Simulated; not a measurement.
# Cu2Sb2, PBEsol: a self-consistent calculation at fixed positions

Program: an electronic-structure code (development build), plane waves with its own PAW datasets. The cell is a known structure type with other elements put in, at an estimated volume. It was generated, and needn't be a real material.

## Input

Lengths are in Å, energies in eV and positions fractional. Keys for the starting density, mixing and convergence are left out.

```yaml
crystal:
  lattice:
    - [2.7525807, 2.7525807, 0.0]
    - [-2.7525807, 2.7525807, 0.0]
    - [0.0, 0.0, 5.5051614]
  atoms:
    - { symbol: Cu, position: [0.0, 0.0, 0.0], spin: 2.0 }
    - { symbol: Cu, position: [0.5, 0.5, 0.5], spin: 2.0 }
    - { symbol: Sb, position: [0.0, 0.0, 0.5] }
    - { symbol: Sb, position: [0.5, 0.5, 0.0] }
kpoints:
  mp_grid: { grid: [5, 5, 3], shift: [0.5, 0.5, 0.5] }
magnetization:
  spin_polarized: true
scf:
  occupations: { method: fermi_dirac }
hamiltonian:
  pseudopotentials: { kind: paw }
  xc: pbesol
basis:
  ecutwfc: 420
```

## Result

- Free energy: -25993.0235 eV per cell, -6498.2559 eV per atom (its zero depends on the PAW datasets)
- Energy extrapolated to zero smearing: -25992.9848 eV per cell
- Valence electrons: 68
- k-points at the start of the run: 12
- Spin: collinear, with every site's spin moment under 0.01 μB

Electrons near each atom are the smooth valence density's integral over a sphere (radii in Å: Cu 1.40, Sb 1.40). The spheres may overlap, only waves up to 11 Å⁻¹ are summed, and the values aren't ionic charges.

| Atom | Electrons |
|---|---|
| Cu 1 | 18.47 |
| Cu 2 | 18.47 |
| Sb 3 | 13.00 |
| Sb 4 | 13.00 |

Long-wave Fourier components of the smooth valence density, as its integral over the cell times exp(-iG·r), in electrons:

| h k l | d, Å | Re | Im |
|---|---|---|---|
| 0 1 1 | 3.178 | 11.3 | 0.00 |
| 0 1 -1 | 3.178 | 11.3 | 0.00 |
| 1 0 1 | 3.178 | 11.3 | 0.00 |
| 1 0 -1 | 3.178 | 11.3 | 0.00 |
| 0 0 2 | 2.753 | 44.2 | 0.00 |
| 1 1 0 | 2.753 | 44.2 | 0.00 |
| 1 -1 0 | 2.753 | 44.2 | 0.00 |
| 0 2 0 | 1.946 | 33.6 | 0.00 |
| 1 1 2 | 1.946 | 33.5 | 0.00 |
| 1 1 -2 | 1.946 | 33.5 | 0.00 |
| 1 -1 2 | 1.946 | 33.5 | 0.00 |
| 1 -1 -2 | 1.946 | 33.5 | 0.00 |
| 2 0 0 | 1.946 | 33.6 | 0.00 |
| 0 1 3 | 1.660 | 10.0 | 0.00 |

This state isn't known to be the ground state.
